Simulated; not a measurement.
# C3OH4, LDA: a self-consistent calculation at fixed positions

Program: an electronic-structure code (development build), plane waves with its own PAW datasets. The system is an isolated atom, molecule or cluster in a periodic box.

## Input

Lengths are in Å, energies in eV and positions fractional. Keys for the starting density, mixing and convergence are left out.

```yaml
crystal:
  lattice:
    - [15.693921, 0.0, 0.0]
    - [0.0, 13.403028, 0.0]
    - [0.0, 0.0, 13.044643]
  atoms:
    - { symbol: C, position: [0.593301742, 0.579731136, 0.532701062] }
    - { symbol: C, position: [0.528423689, 0.569818322, 0.479941309] }
    - { symbol: O, position: [0.452295382, 0.561229953, 0.420781306] }
    - { symbol: C, position: [0.411710101, 0.477838176, 0.466769725] }
    - { symbol: H, position: [0.650250438, 0.590470017, 0.579218694] }
    - { symbol: H, position: [0.349749562, 0.463141778, 0.423354677] }
    - { symbol: H, position: [0.44582627, 0.409529983, 0.466442281] }
    - { symbol: H, position: [0.391647685, 0.496871371, 0.545875517] }
kpoints:
  mp_grid: { grid: [1, 1, 1], shift: [0.0, 0.0, 0.0] }
magnetization:
  spin_polarized: false
scf:
  occupations: { method: fixed }
  lower_state_search: "off"
hamiltonian:
  pseudopotentials: { kind: paw }
  xc: lda
basis:
  ecutwfc: 420
```

## Result

- Free energy: -1341.8788 eV per cell, -167.7348 eV per atom (its zero depends on the PAW datasets)
- Valence electrons: 22
- k-points at the start of the run: 1
- Spin: not polarised

Electrons near each atom are the smooth valence density's integral over a sphere (radii in Å: C 1.06, O 0.95, H 0.66). The spheres may overlap, only waves up to 11 Å⁻¹ are summed, and the values aren't ionic charges.

| Atom | Electrons |
|---|---|
| C 1 | 4.40 |
| C 2 | 4.53 |
| O 3 | 5.86 |
| C 4 | 4.73 |
| H 5 | 0.81 |
| H 6 | 0.81 |
| H 7 | 0.90 |
| H 8 | 0.85 |

Long-wave Fourier components of the smooth valence density, as its integral over the cell times exp(-iG·r), in electrons:

| h k l | d, Å | Re | Im |
|---|---|---|---|
| 1 0 0 | 15.694 | -19.0 | -1.85 |
| 0 1 0 | 13.403 | -19.8 | 5.04 |
| 0 0 1 | 13.045 | -20.2 | -3.30 |
| 1 1 0 | 10.192 | 15.4 | -2.48 |
| 1 -1 0 | 10.192 | 18.7 | 6.58 |
| 1 0 1 | 10.032 | 15.3 | 4.73 |
| 1 0 -1 | 10.032 | 19.6 | -1.56 |
| 0 1 1 | 9.348 | 18.6 | -1.48 |
| 0 1 -1 | 9.348 | 17.8 | -7.66 |
| 1 1 1 | 8.031 | -12.7 | -1.08 |
| 1 1 -1 | 8.031 | -15.5 | 5.72 |
| 1 -1 1 | 8.031 | -14.8 | -8.33 |
| 1 -1 -1 | 8.031 | -19.7 | -3.44 |
| 2 0 0 | 7.847 | 11.7 | 3.23 |

This state isn't known to be the ground state.
